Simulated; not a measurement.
# O4H8V2Zr2Si2, PBE: a self-consistent calculation at fixed positions

Program: an electronic-structure code (development build), plane waves with its own PAW datasets. The cell is a stack of two films. It was generated, and needn't be a real material.

## Input

Lengths are in Å, energies in eV and positions fractional. Keys for the starting density, mixing and convergence are left out.

```yaml
crystal:
  lattice:
    - [5.440209, -0.038893, -0.090998]
    - [0.054119, -7.524014, -0.016003]
    - [-0.08907, 0.011257, 5.354605]
  atoms:
    - { symbol: O, position: [0.822429, 0.178576, 0.319063] }
    - { symbol: O, position: [0.318879, 0.708534, 0.128297] }
    - { symbol: O, position: [0.179702, 0.381776, 0.143036] }
    - { symbol: O, position: [0.665116, 0.508226, 0.317953] }
    - { symbol: H, position: [0.001408, 0.280811, 0.227105] }
    - { symbol: H, position: [0.501568, 0.614628, 0.233325] }
    - { symbol: H, position: [0.745753, 0.068903, 0.116183] }
    - { symbol: H, position: [0.24095, 0.827478, 0.343851] }
    - { symbol: H, position: [0.753722, 0.598028, 0.093196] }
    - { symbol: H, position: [0.253875, 0.294023, 0.366049] }
    - { symbol: H, position: [0.247619, 0.547834, 0.123917] }
    - { symbol: H, position: [0.746157, 0.351425, 0.321343] }
    - { symbol: V, position: [0.721355, 0.904461, 0.650015] }
    - { symbol: V, position: [0.218307, 0.906328, 0.655177] }
    - { symbol: Zr, position: [0.967961, 0.545802, 0.882028] }
    - { symbol: Zr, position: [0.462276, 0.258866, 0.879967] }
    - { symbol: Si, position: [0.968601, 0.161898, 0.877841] }
    - { symbol: Si, position: [0.462681, 0.64765, 0.879003] }
kpoints:
  mp_grid: { grid: [4, 3, 4], shift: [0.0, 0.0, 0.0] }
magnetization:
  spin_polarized: false
scf:
  occupations: { method: fermi_dirac }
  lower_state_search: "off"
hamiltonian:
  pseudopotentials: { kind: paw }
  xc: pbe
basis:
  ecutwfc: 420
```

## Result

- Free energy: -17846.6963 eV per cell, -991.4831 eV per atom (its zero depends on the PAW datasets)
- Energy extrapolated to zero smearing: -17846.5421 eV per cell
- Valence electrons: 90
- k-points at the start of the run: 26
- Spin: not polarised

Electrons near each atom are the smooth valence density's integral over a sphere (radii in Å: O 0.95, H 0.66, V 1.40, Zr 1.40, Si 1.40). The spheres may overlap, only waves up to 11 Å⁻¹ are summed, and the values aren't ionic charges.

| Atom | Electrons |
|---|---|
| O 1 | 5.58 |
| O 2 | 5.86 |
| O 3 | 5.76 |
| O 4 | 5.65 |
| H 5 | 0.64 |
| H 6 | 0.71 |
| H 7 | 0.56 |
| H 8 | 0.63 |
| H 9 | 0.74 |
| H 10 | 0.51 |
| H 11 | 0.76 |
| H 12 | 0.67 |
| V 13 | 11.80 |
| V 14 | 11.99 |
| Zr 15 | 10.19 |
| Zr 16 | 9.84 |
| Si 17 | 3.32 |
| Si 18 | 4.50 |

Long-wave Fourier components of the smooth valence density, as its integral over the cell times exp(-iG·r), in electrons:

| h k l | d, Å | Re | Im |
|---|---|---|---|
| 0 1 0 | 7.523 | -1.91 | 1.91 |
| 1 0 0 | 5.438 | 0.00 | -0.67 |
| 0 0 1 | 5.352 | 8.02 | 11.4 |
| 1 1 0 | 4.437 | 2.60 | 1.20 |
| 1 -1 0 | 4.378 | -5.90 | 1.24 |
| 0 1 -1 | 4.369 | -9.60 | -23.2 |
| 0 1 1 | 4.353 | -27.4 | 9.03 |
| 1 0 -1 | 3.880 | -1.26 | -8.73 |
| 0 2 0 | 3.762 | 2.34 | 8.88 |
| 1 0 1 | 3.752 | 1.56 | -8.02 |
| 1 1 -1 | 3.466 | 0.56 | 17.5 |
| 1 -1 -1 | 3.430 | -14.8 | 0.26 |
| 1 1 1 | 3.368 | -14.4 | -4.57 |
| 1 -1 1 | 3.349 | 7.21 | 0.84 |

This state isn't known to be the ground state.
